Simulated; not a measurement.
# GaNb4Se8, a composed functional: a self-consistent calculation at fixed positions

Program: an electronic-structure code (development build), plane waves with its own PAW datasets. The cell is a known structure type with other elements put in, then strained and with its atoms displaced. It was generated, and needn't be a real material.

## Input

Lengths are in Å, energies in eV and positions fractional. Keys for the starting density, mixing and convergence are left out.

```yaml
crystal:
  lattice:
    - [0.073171, 5.270394, 5.265291]
    - [5.257599, 0.091358, 5.247105]
    - [5.352588, 5.347196, -0.003631]
  atoms:
    - { symbol: Ga, position: [0.998437, 0.99745, 0.998474] }
    - { symbol: Nb, position: [0.605354, 0.597334, 0.600258] }
    - { symbol: Nb, position: [0.186342, 0.601497, 0.604401] }
    - { symbol: Nb, position: [0.599789, 0.603247, 0.186837] }
    - { symbol: Nb, position: [0.619135, 0.180245, 0.59741] }
    - { symbol: Se, position: [0.367849, 0.355631, 0.376102] }
    - { symbol: Se, position: [0.898819, 0.373174, 0.360956] }
    - { symbol: Se, position: [0.36117, 0.35197, 0.904337] }
    - { symbol: Se, position: [0.376511, 0.897761, 0.367862] }
    - { symbol: Se, position: [0.857794, 0.884472, 0.868045] }
    - { symbol: Se, position: [0.398037, 0.853081, 0.879031] }
    - { symbol: Se, position: [0.86248, 0.870838, 0.397667] }
    - { symbol: Se, position: [0.84951, 0.397015, 0.885731] }
kpoints:
  mp_grid: { grid: [3, 3, 3], shift: [0.5, 0.0, 0.0] }
magnetization:
  spin_polarized: false
scf:
  occupations: { method: fermi_dirac }
  lower_state_search: "off"
hamiltonian:
  pseudopotentials: { kind: paw }
  xc: { exchange: { rpbe: 0.2, rpw86: 0.8 }, correlation: lyp }
basis:
  ecutwfc: 420
```

## Result

- Free energy: -66129.3949 eV per cell, -5086.8765 eV per atom (its zero depends on the PAW datasets)
- Energy extrapolated to zero smearing: -66129.2737 eV per cell
- Valence electrons: 193
- k-points at the start of the run: 14
- Spin: not polarised

Electrons near each atom are the smooth valence density's integral over a sphere (radii in Å: Ga 1.40, Nb 1.40, Se 1.40). The spheres may overlap, only waves up to 11 Å⁻¹ are summed, and the values aren't ionic charges.

| Atom | Electrons |
|---|---|
| Ga 1 | 12.19 |
| Nb 2 | 11.37 |
| Nb 3 | 11.30 |
| Nb 4 | 11.39 |
| Nb 5 | 11.39 |
| Se 6 | 15.23 |
| Se 7 | 15.29 |
| Se 8 | 15.17 |
| Se 9 | 15.25 |
| Se 10 | 15.17 |
| Se 11 | 15.15 |
| Se 12 | 15.17 |
| Se 13 | 15.17 |

Long-wave Fourier components of the smooth valence density, as its integral over the cell times exp(-iG·r), in electrons:

| h k l | d, Å | Re | Im |
|---|---|---|---|
| 0 0 1 | 6.144 | -8.32 | 7.01 |
| 1 1 1 | 6.139 | -9.75 | -8.89 |
| 1 0 0 | 6.026 | -11.8 | 12.4 |
| 0 1 0 | 5.998 | -8.11 | 7.69 |
| 0 1 1 | 5.266 | 11.0 | 0.97 |
| 1 0 1 | 5.261 | 11.3 | 0.29 |
| 1 1 0 | 5.258 | 11.4 | 0.04 |
| 1 1 2 | 3.783 | 12.9 | -2.04 |
| 1 0 -1 | 3.729 | 13.0 | 0.27 |
| 2 1 1 | 3.724 | 12.9 | 1.34 |
| 0 1 -1 | 3.714 | 12.8 | -1.18 |
| 1 2 1 | 3.713 | 13.2 | 4.71 |
| 1 -1 0 | 3.664 | 12.6 | 1.98 |
| 0 1 2 | 3.206 | 15.7 | 10.3 |

This state isn't known to be the ground state.
